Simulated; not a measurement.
# Se4Ge2V6, r2SCAN: a self-consistent calculation at fixed positions

Program: an electronic-structure code (development build), plane waves with its own PAW datasets. The cell is a slab in vacuum. It was generated, and needn't be a real material.

## Input

Lengths are in Å, energies in eV and positions fractional. Keys for the starting density, mixing and convergence are left out.

```yaml
crystal:
  lattice:
    - [6.443717, 0.0, 0.0]
    - [2.974222, -5.770862, 0.0]
    - [0.0, 0.0, 21.06363685]
  atoms:
    - { symbol: Se, position: [0.186479, 0.985447, 0.43643222] }
    - { symbol: Se, position: [0.829018, 0.304302, 0.59618332] }
    - { symbol: Se, position: [0.516136, 0.331906, 0.44581869] }
    - { symbol: Se, position: [0.480332, 0.982764, 0.59646095] }
    - { symbol: Ge, position: [0.846881, 0.672019, 0.43781965] }
    - { symbol: Ge, position: [0.179708, 0.648261, 0.58660519] }
    - { symbol: V, position: [0.146042, 0.351715, 0.40353905] }
    - { symbol: V, position: [0.836115, 0.615064, 0.54983582] }
    - { symbol: V, position: [0.501628, 0.696403, 0.41229699] }
    - { symbol: V, position: [0.474815, 0.312574, 0.55962816] }
    - { symbol: V, position: [0.83923, 0.05368, 0.41233363] }
    - { symbol: V, position: [0.167122, 0.990055, 0.55198778] }
kpoints:
  mp_grid: { grid: [3, 3, 1], shift: [0.5, 0.0, 0.0] }
magnetization:
  spin_polarized: false
scf:
  occupations: { method: fermi_dirac, width: 0.0142 }
  lower_state_search: "off"
hamiltonian:
  pseudopotentials: { kind: paw }
  xc: r2scan
efield:
  axis: 3
  dipole_correction: true
basis:
  ecutwfc: 500
```

## Result

- Free energy: -48011.5343 eV per cell, -4000.9612 eV per atom (its zero depends on the PAW datasets)
- Energy extrapolated to zero smearing: -48011.5235 eV per cell
- Valence electrons: 170
- k-points at the start of the run: 5
- Spin: not polarised

Electrons near each atom are the smooth valence density's integral over a sphere (radii in Å: Se 1.40, Ge 1.40, V 1.40). The spheres may overlap, only waves up to 11 Å⁻¹ are summed, and the values aren't ionic charges.

| Atom | Electrons |
|---|---|
| Se 1 | 15.86 |
| Se 2 | 15.34 |
| Se 3 | 15.54 |
| Se 4 | 15.35 |
| Ge 5 | 13.59 |
| Ge 6 | 13.32 |
| V 7 | 12.12 |
| V 8 | 12.13 |
| V 9 | 12.48 |
| V 10 | 12.45 |
| V 11 | 12.51 |
| V 12 | 12.41 |

Long-wave Fourier components of the smooth valence density, as its integral over the cell times exp(-iG·r), in electrons:

| h k l | d, Å | Re | Im |
|---|---|---|---|
| 0 0 1 | 21.064 | -149 | 0.54 |
| 0 0 2 | 10.532 | 94.1 | -0.09 |
| 0 0 3 | 7.021 | -24.1 | -1.81 |
| 0 1 0 | 5.771 | 1.89 | -6.23 |
| 1 0 0 | 5.728 | -1.55 | -3.05 |
| 0 1 1 | 5.566 | 0.64 | 5.04 |
| 0 1 -1 | 5.566 | -3.19 | 4.67 |
| 1 0 1 | 5.527 | 1.32 | -0.37 |
| 1 0 -1 | 5.527 | 1.51 | 6.03 |
| 1 1 0 | 5.522 | 3.30 | -7.86 |
| 1 1 1 | 5.342 | -3.54 | 5.76 |
| 1 1 -1 | 5.342 | -3.05 | 6.76 |
| 0 0 4 | 5.266 | -39.2 | 4.59 |
| 0 1 2 | 5.061 | -3.34 | -1.12 |

This state isn't known to be the ground state.
